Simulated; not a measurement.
# Ca2Ir2N6, PBE: a self-consistent calculation at fixed positions

Program: an electronic-structure code (development build), plane waves with its own PAW datasets. The cell is a known structure type with other elements put in, at an estimated volume. It was generated, and needn't be a real material.

## Input

Lengths are in Å, energies in eV and positions fractional. Keys for the starting density, mixing and convergence are left out.

```yaml
crystal:
  lattice:
    - [3.215233, 0.0, 0.0]
    - [1.607617, -5.065906, 0.0]
    - [0.0, 0.0, -7.482395]
  atoms:
    - { symbol: Ca, position: [0.25035, 0.4993, 0.75] }
    - { symbol: Ca, position: [0.74965, 0.5007, 0.25] }
    - { symbol: Ir, position: [0.0, 0.0, 0.0] }
    - { symbol: Ir, position: [0.0, 0.0, 0.5] }
    - { symbol: "N", position: [0.92505, 0.1499, 0.75] }
    - { symbol: "N", position: [0.07495, 0.8501, 0.25] }
    - { symbol: "N", position: [0.62719, 0.74562, 0.94964] }
    - { symbol: "N", position: [0.37281, 0.25438, 0.44964] }
    - { symbol: "N", position: [0.37281, 0.25438, 0.05036] }
    - { symbol: "N", position: [0.62719, 0.74562, 0.55036] }
kpoints:
  mp_grid: { grid: [6, 4, 3], shift: [0.0, 0.5, 0.0] }
magnetization:
  spin_polarized: false
scf:
  occupations: { method: fermi_dirac, width: 0.0176 }
  lower_state_search: "off"
hamiltonian:
  pseudopotentials: { kind: paw }
  xc: pbe
basis:
  ecutwfc: 420
```

## Result

- Free energy: -29804.7729 eV per cell, -2980.4773 eV per atom (its zero depends on the PAW datasets)
- Energy extrapolated to zero smearing: -29804.7680 eV per cell
- Valence electrons: 84
- k-points at the start of the run: 24
- Spin: not polarised

Electrons near each atom are the smooth valence density's integral over a sphere (radii in Å: Ca 1.40, Ir 1.40, N 1.02). The spheres may overlap, only waves up to 11 Å⁻¹ are summed, and the values aren't ionic charges.

| Atom | Electrons |
|---|---|
| Ca 1 | 8.66 |
| Ca 2 | 8.66 |
| Ir 3 | 16.30 |
| Ir 4 | 16.30 |
| N 5 | 4.82 |
| N 6 | 4.82 |
| N 7 | 4.72 |
| N 8 | 4.72 |
| N 9 | 4.72 |
| N 10 | 4.72 |

Long-wave Fourier components of the smooth valence density, as its integral over the cell times exp(-iG·r), in electrons:

| h k l | d, Å | Re | Im |
|---|---|---|---|
| 0 1 0 | 5.066 | 16.3 | 0.00 |
| 0 1 1 | 4.195 | 1.55 | 0.00 |
| 0 1 -1 | 4.195 | -1.55 | 0.00 |
| 0 0 2 | 3.741 | 14.8 | 0.00 |
| 1 0 0 | 3.065 | 16.4 | 0.00 |
| 1 1 0 | 3.065 | 16.4 | 0.00 |
| 0 1 2 | 3.010 | 26.5 | 0.00 |
| 0 1 -2 | 3.010 | 26.5 | 0.00 |
| 1 0 1 | 2.836 | 4.89 | 0.00 |
| 1 0 -1 | 2.836 | -4.89 | 0.00 |
| 1 1 1 | 2.836 | -4.89 | 0.00 |
| 1 1 -1 | 2.836 | 4.89 | 0.00 |
| 0 2 0 | 2.533 | 12.7 | 0.00 |
| 0 2 1 | 2.399 | 5.11 | 0.00 |

This state isn't known to be the ground state.
